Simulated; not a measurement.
# Ni4SnYb, PBE: a self-consistent calculation at fixed positions

Program: an electronic-structure code (development build), plane waves with its own PAW datasets. The cell is a known structure type with other elements put in, then strained and with its atoms displaced. It was generated, and needn't be a real material.

## Input

Lengths are in Å, energies in eV and positions fractional. Keys for the starting density, mixing and convergence are left out.

```yaml
crystal:
  lattice:
    - [0.124415, 3.721002, 3.572032]
    - [3.467993, 0.123211, 3.573236]
    - [3.483127, 3.73734, 0.108077]
  atoms:
    - { symbol: Ni, position: [0.618965, 0.639351, 0.631851] }
    - { symbol: Ni, position: [0.127091, 0.631586, 0.625917] }
    - { symbol: Ni, position: [0.61672, 0.63575, 0.134137] }
    - { symbol: Ni, position: [0.625143, 0.129332, 0.62102] }
    - { symbol: Sn, position: [0.986877, 0.997055, 0.006292] }
    - { symbol: Yb, position: [0.240303, 0.243768, 0.252369] }
kpoints:
  mp_grid: { grid: [5, 5, 5], shift: [0.5, 0.0, 0.0] }
magnetization:
  spin_polarized: false
scf:
  occupations: { method: fermi_dirac }
  lower_state_search: "off"
hamiltonian:
  pseudopotentials: { kind: paw }
  xc: pbe
basis:
  ecutwfc: 420
```

## Result

- Free energy: -43179.8799 eV per cell, -7196.6467 eV per atom (its zero depends on the PAW datasets)
- Energy extrapolated to zero smearing: -43179.7473 eV per cell
- Valence electrons: 110
- k-points at the start of the run: 63
- Spin: not polarised

Electrons near each atom are the smooth valence density's integral over a sphere (radii in Å: Ni 1.38, Sn 1.40, Yb 1.40). The spheres may overlap, only waves up to 11 Å⁻¹ are summed, and the values aren't ionic charges.

| Atom | Electrons |
|---|---|
| Ni 1 | 17.80 |
| Ni 2 | 17.81 |
| Ni 3 | 17.83 |
| Ni 4 | 17.81 |
| Sn 5 | 12.26 |
| Yb 6 | 22.22 |

Long-wave Fourier components of the smooth valence density, as its integral over the cell times exp(-iG·r), in electrons:

| h k l | d, Å | Re | Im |
|---|---|---|---|
| 1 1 1 | 4.211 | -13.7 | -1.52 |
| 0 0 1 | 4.043 | -12.3 | 1.84 |
| 0 1 0 | 4.025 | -8.91 | 4.59 |
| 1 0 0 | 4.014 | -11.6 | 2.34 |
| 1 0 1 | 3.664 | -8.12 | -0.43 |
| 1 1 0 | 3.516 | -8.42 | -0.87 |
| 0 1 1 | 3.410 | -9.37 | -0.59 |
| 2 1 1 | 2.574 | 21.7 | 4.49 |
| 1 1 2 | 2.546 | 21.8 | 3.98 |
| 0 1 -1 | 2.501 | 21.3 | 0.92 |
| 1 2 1 | 2.486 | 21.1 | 2.00 |
| 1 -1 0 | 2.450 | 20.7 | 3.08 |
| 1 0 -1 | 2.411 | 20.6 | 1.29 |
| 2 1 2 | 2.236 | 21.5 | -30.8 |

This state isn't known to be the ground state.
